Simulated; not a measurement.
# Au2S2K2, r2SCAN: a self-consistent calculation at fixed positions

Program: an electronic-structure code (development build), plane waves with its own PAW datasets. The cell is a known structure type with other elements put in, then strained and with its atoms displaced. It was generated, and needn't be a real material.

## Input

Lengths are in Å, energies in eV and positions fractional. Keys for the starting density, mixing and convergence are left out.

```yaml
crystal:
  lattice:
    - [4.309659, 0.06069, 0.125604]
    - [0.06069, 4.277801, 0.005855]
    - [0.210915, 0.009832, 7.455318]
  atoms:
    - { symbol: Au, position: [0.99911, 0.012769, 0.990452] }
    - { symbol: Au, position: [0.520026, 0.499975, 0.998957] }
    - { symbol: S, position: [0.009304, 0.512273, 0.20407] }
    - { symbol: S, position: [0.493156, 0.016171, 0.785071] }
    - { symbol: K, position: [0.023164, 0.495398, 0.668341] }
    - { symbol: K, position: [0.50323, 0.989251, 0.334402] }
kpoints:
  mp_grid: { grid: [4, 4, 3], shift: [0.0, 0.5, 0.0] }
magnetization:
  spin_polarized: false
scf:
  occupations: { method: methfessel_paxton, width: 0.2866 }
  lower_state_search: "off"
hamiltonian:
  pseudopotentials: { kind: paw }
  xc: r2scan
basis:
  ecutwfc: 500
```

## Result

- Free energy: -31226.5412 eV per cell, -5204.4235 eV per atom (its zero depends on the PAW datasets)
- Energy extrapolated to zero smearing: -31226.5440 eV per cell
- Valence electrons: 68
- k-points at the start of the run: 24
- Spin: not polarised

Electrons near each atom are the smooth valence density's integral over a sphere (radii in Å: Au 1.40, S 1.32, K 1.40). The spheres may overlap, only waves up to 11 Å⁻¹ are summed, and the values aren't ionic charges.

| Atom | Electrons |
|---|---|
| Au 1 | 17.86 |
| Au 2 | 17.85 |
| S 3 | 5.31 |
| S 4 | 5.33 |
| K 5 | 7.90 |
| K 6 | 7.88 |

Long-wave Fourier components of the smooth valence density, as the integral over the cell of the density times exp(-iG·r), in electrons:

| h k l | d, Å | Re | Im |
|---|---|---|---|
| 0 0 1 | 7.446 | 29.7 | 1.33 |
| 1 0 0 | 4.303 | 0.05 | 0.76 |
| 0 1 0 | 4.277 | -0.07 | -1.05 |
| 1 0 1 | 3.822 | 1.26 | 6.18 |
| 0 0 2 | 3.723 | 14.9 | 1.49 |
| 0 1 1 | 3.711 | 0.80 | -3.91 |
| 0 1 -1 | 3.706 | -1.57 | 1.47 |
| 1 0 -1 | 3.636 | -0.35 | -2.04 |
| 1 1 0 | 3.077 | 8.13 | -1.51 |
| 1 -1 0 | 2.991 | 8.16 | 0.40 |
| 1 0 2 | 2.899 | -0.73 | -7.34 |
| 1 1 1 | 2.887 | 25.9 | -1.64 |
| 1 -1 1 | 2.814 | 25.6 | -0.41 |
| 0 1 2 | 2.810 | -0.23 | 10.5 |

This state isn't known to be the ground state.
